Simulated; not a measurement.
# NH3, HSE06: a self-consistent calculation at fixed positions

Program: an electronic-structure code (development build), plane waves with its own PAW datasets. The system is an isolated atom, molecule or cluster in a periodic box.

## Input

Lengths are in Å, energies in eV and positions fractional. Keys for the starting density, mixing and convergence are left out.

```yaml
crystal:
  lattice:
    - [9.601378, 0.0, 0.0]
    - [0.0, 10.04284, 0.0]
    - [0.0, 0.0, 10.028905]
  atoms:
    - { symbol: "N", position: [0.447849492, 0.526920047, 0.4844077] }
    - { symbol: H, position: [0.456768058, 0.571837002, 0.571242091] }
    - { symbol: H, position: [0.552150508, 0.544464431, 0.428757909] }
    - { symbol: H, position: [0.456947456, 0.428162998, 0.502451394] }
kpoints:
  mp_grid: { grid: [1, 1, 1], shift: [0, 0, 0] }
magnetization:
  spin_polarized: false
scf:
  occupations: { method: fixed }
hamiltonian:
  pseudopotentials: { kind: paw }
  xc: hse06
basis:
  ecutwfc: 420
```

## Result

- Free energy: -432.2631 eV per cell, -108.0658 eV per atom (its zero depends on the PAW datasets)
- Valence electrons: 8
- k-points at the start of the run: 1
- Spin: not polarised

Electrons near each atom are the smooth valence density's integral over a sphere (radii in Å: N 1.02, H 0.66). The spheres may overlap, only waves up to 11 Å⁻¹ are summed, and the values aren't ionic charges.

| Atom | Electrons |
|---|---|
| N 1 | 5.35 |
| H 2 | 1.03 |
| H 3 | 0.75 |
| H 4 | 0.98 |

Long-wave Fourier components of the smooth valence density, as its integral over the cell times exp(-iG·r), in electrons:

| h k l | d, Å | Re | Im |
|---|---|---|---|
| 0 1 0 | 10.043 | -7.43 | 1.13 |
| 0 0 1 | 10.029 | -7.49 | -0.55 |
| 1 0 0 | 9.601 | -7.23 | -1.90 |
| 0 1 1 | 7.096 | 7.03 | -0.50 |
| 0 1 -1 | 7.096 | 6.90 | -1.56 |
| 1 1 0 | 6.940 | 6.96 | 0.76 |
| 1 -1 0 | 6.940 | 6.48 | 2.78 |
| 1 0 1 | 6.935 | 6.75 | 2.29 |
| 1 0 -1 | 6.935 | 6.81 | 1.33 |
| 1 1 1 | 5.707 | -6.55 | -1.21 |
| 1 1 -1 | 5.707 | -6.51 | -0.32 |
| 1 -1 1 | 5.707 | -6.00 | -3.09 |
| 1 -1 -1 | 5.707 | -6.17 | -2.13 |
| 0 2 0 | 5.021 | 5.94 | -1.95 |

This state isn't known to be the ground state.
